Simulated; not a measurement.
# LuSb, r2SCAN: a self-consistent calculation at fixed positions

Program: an electronic-structure code (development build), plane waves with its own PAW datasets. The cell is a known structure type with other elements put in, then strained and with its atoms displaced. It was generated, and needn't be a real material.

## Input

Lengths are in Å, energies in eV and positions fractional. Keys for the starting density, mixing and convergence are left out.

```yaml
crystal:
  lattice:
    - [-0.023498, 2.893166, 2.909205]
    - [2.895742, -0.017001, 2.902707]
    - [2.907488, 2.898414, -0.028746]
  atoms:
    - { symbol: Lu, position: [0.941299, 0.97461, 0.014192] }
    - { symbol: Sb, position: [0.461264, 0.427335, 0.445196] }
kpoints:
  mp_grid: { grid: [5, 5, 5], shift: [0.0, 0.0, 0.5] }
magnetization:
  spin_polarized: false
scf:
  occupations: { method: fermi_dirac }
  lower_state_search: "off"
hamiltonian:
  pseudopotentials: { kind: paw }
  xc: r2scan
basis:
  ecutwfc: 500
```

## Result

- Free energy: -21244.4581 eV per cell, -10622.2290 eV per atom (its zero depends on the PAW datasets)
- Energy extrapolated to zero smearing: -21244.4553 eV per cell
- Valence electrons: 40
- k-points at the start of the run: 63
- Spin: not polarised

Electrons near each atom are the smooth valence density's integral over a sphere (radii in Å: Lu 1.40, Sb 1.40). The spheres may overlap, only waves up to 11 Å⁻¹ are summed, and the values aren't ionic charges.

| Atom | Electrons |
|---|---|
| Lu 1 | 23.03 |
| Sb 2 | 13.56 |

Long-wave Fourier components of the smooth valence density, as its integral over the cell times exp(-iG·r), in electrons:

| h k l | d, Å | Re | Im |
|---|---|---|---|
| 0 0 1 | 3.381 | 8.97 | -4.99 |
| 1 0 0 | 3.373 | 7.51 | 4.23 |
| 0 1 0 | 3.363 | 9.23 | -1.44 |
| 1 1 1 | 3.337 | 11.6 | -0.73 |
| 1 1 0 | 2.920 | 21.3 | 14.2 |
| 0 1 1 | 2.913 | 22.8 | 7.45 |
| 1 0 1 | 2.904 | 23.4 | 9.48 |
| 1 0 -1 | 2.075 | 17.7 | 5.14 |
| 0 1 -1 | 2.067 | 18.6 | 3.87 |
| 1 -1 0 | 2.061 | 18.5 | 1.41 |
| 1 1 2 | 2.053 | 13.2 | 10.3 |
| 2 1 1 | 2.051 | 10.6 | 15.1 |
| 1 2 1 | 2.050 | 11.1 | 13.2 |
| 1 1 -1 | 1.769 | 4.31 | 4.68 |

This state isn't known to be the ground state.
